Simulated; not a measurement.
# PrMn2Si2, PBE: a self-consistent calculation at fixed positions

Program: an electronic-structure code (development build), plane waves with its own PAW datasets. The cell matches entry 1008544 of the Crystallography Open Database, at 1.022 times its volume per atom.

## Input

Lengths are in Å, energies in eV and positions fractional. Keys for the starting density, mixing and convergence are left out.

```yaml
crystal:
  lattice:
    - [0.0, 4.048633, 0.0]
    - [4.048633, 0.0, 0.0]
    - [2.024317, 2.024317, -5.311565]
  atoms:
    - { symbol: Pr, position: [0.0, 0.0, 0.0] }
    - { symbol: Mn, position: [0.75, 0.25, 0.5] }
    - { symbol: Mn, position: [0.25, 0.75, 0.5] }
    - { symbol: Si, position: [0.3799, 0.3799, 0.2402] }
    - { symbol: Si, position: [0.6201, 0.6201, 0.7598] }
kpoints:
  mp_grid: { grid: [5, 5, 4], shift: [0.5, 0.5, 0.5] }
magnetization:
  spin_polarized: false
scf:
  occupations: { method: fermi_dirac }
  lower_state_search: "off"
hamiltonian:
  pseudopotentials: { kind: paw }
  xc: pbe
basis:
  ecutwfc: 420
```

## Result

- Free energy: -16005.4707 eV per cell, -3201.0941 eV per atom (its zero depends on the PAW datasets)
- Energy extrapolated to zero smearing: -16005.1765 eV per cell
- Valence electrons: 51
- k-points at the start of the run: 30
- Spin: not polarised

Electrons near each atom are the smooth valence density's integral over a sphere (radii in Å: Pr 1.40, Mn 1.40, Si 1.40). The spheres may overlap, only waves up to 11 Å⁻¹ are summed, and the values aren't ionic charges.

| Atom | Electrons |
|---|---|
| Pr 1 | 10.40 |
| Mn 2 | 14.59 |
| Mn 3 | 14.59 |
| Si 4 | 3.59 |
| Si 5 | 3.59 |

Long-wave Fourier components of the smooth valence density, as its integral over the cell times exp(-iG·r), in electrons:

| h k l | d, Å | Re | Im |
|---|---|---|---|
| 0 0 1 | 5.312 | -16.5 | 0.00 |
| 0 1 0 | 3.783 | 4.75 | 0.00 |
| 1 0 0 | 3.783 | 4.75 | 0.00 |
| 0 1 1 | 3.783 | 4.75 | 0.00 |
| 1 0 1 | 3.783 | 4.75 | 0.00 |
| 1 1 1 | 2.863 | -13.2 | 0.00 |
| 1 -1 0 | 2.863 | -13.2 | 0.00 |
| 0 1 -1 | 2.665 | 5.54 | 0.00 |
| 1 0 -1 | 2.665 | 5.54 | 0.00 |
| 0 1 2 | 2.665 | 5.54 | 0.00 |
| 1 0 2 | 2.665 | 5.54 | 0.00 |
| 0 0 2 | 2.656 | 22.1 | 0.00 |
| 1 1 0 | 2.520 | 22.5 | 0.00 |
| 1 1 2 | 2.520 | 22.5 | 0.00 |

This state isn't known to be the ground state.
